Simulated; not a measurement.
# AuLi3, a composed functional: a self-consistent calculation at fixed positions

Program: an electronic-structure code (development build), plane waves with its own PAW datasets. The cell is a known structure type with other elements put in, at an estimated volume. It was generated, and needn't be a real material.

## Input

Lengths are in Å, energies in eV and positions fractional. Keys for the starting density, mixing and convergence are left out.

```yaml
crystal:
  lattice:
    - [2.023401, 3.504631, 0.0]
    - [-2.023401, 3.504631, 0.0]
    - [0.0, 0.0, 4.254723]
  atoms:
    - { symbol: Au, position: [0.0, 0.0, 0.0] }
    - { symbol: Li, position: [0.0, 0.0, 0.5] }
    - { symbol: Li, position: [0.33333, 0.33334, 0.0] }
    - { symbol: Li, position: [0.66667, 0.66666, 0.0] }
kpoints:
  mp_grid: { grid: [3, 3, 3], shift: [0, 0, 0] }
magnetization:
  spin_polarized: false
scf:
  occupations: { method: fermi_dirac, width: 0.1445 }
hamiltonian:
  pseudopotentials: { kind: paw }
  xc:
    exchange: hjs_pbesol
    correlation: pbesol
    exx: { coeff: 0.318, omega: 0.185 }
basis:
  ecutwfc: 420
```

## Result

The hybrid ran on the mesh above. Its free energy and density were then corrected to a 5×5×4 mesh, by adding the change that a PBEsol run showed between the two meshes.

- Free energy: -13667.5786 eV per cell, -3416.8946 eV per atom (its zero depends on the PAW datasets)
- Valence electrons: 28
- k-points at the start of the run: 6
- Spin: not polarised

Electrons near each atom are the smooth valence density's integral over a sphere (radii in Å: Au 1.40, Li 1.40). The spheres may overlap, only waves up to 11 Å⁻¹ are summed, and the values aren't ionic charges.

| Atom | Electrons |
|---|---|
| Au 1 | 18.20 |
| Li 2 | 3.67 |
| Li 3 | 3.44 |
| Li 4 | 3.44 |

Long-wave Fourier components of the smooth valence density, as its integral over the cell times exp(-iG·r), in electrons:

| h k l | d, Å | Re | Im |
|---|---|---|---|
| 0 0 1 | 4.255 | 17.0 | 0.00 |
| 1 0 0 | 3.505 | 13.2 | 0.00 |
| 0 1 0 | 3.505 | 13.2 | 0.00 |
| 1 1 0 | 3.505 | 13.2 | 0.00 |
| 1 0 1 | 2.705 | 7.16 | 0.00 |
| 1 0 -1 | 2.705 | 7.16 | 0.00 |
| 0 1 1 | 2.705 | 7.16 | 0.00 |
| 0 1 -1 | 2.705 | 7.16 | 0.00 |
| 1 1 1 | 2.705 | 7.16 | 0.00 |
| 1 1 -1 | 2.705 | 7.16 | 0.00 |
| 0 0 2 | 2.127 | 12.4 | 0.00 |
| 1 -1 0 | 2.023 | 11.7 | 0.00 |
| 2 1 0 | 2.023 | 11.7 | 0.00 |
| 1 2 0 | 2.023 | 11.7 | 0.00 |

This state isn't known to be the ground state.
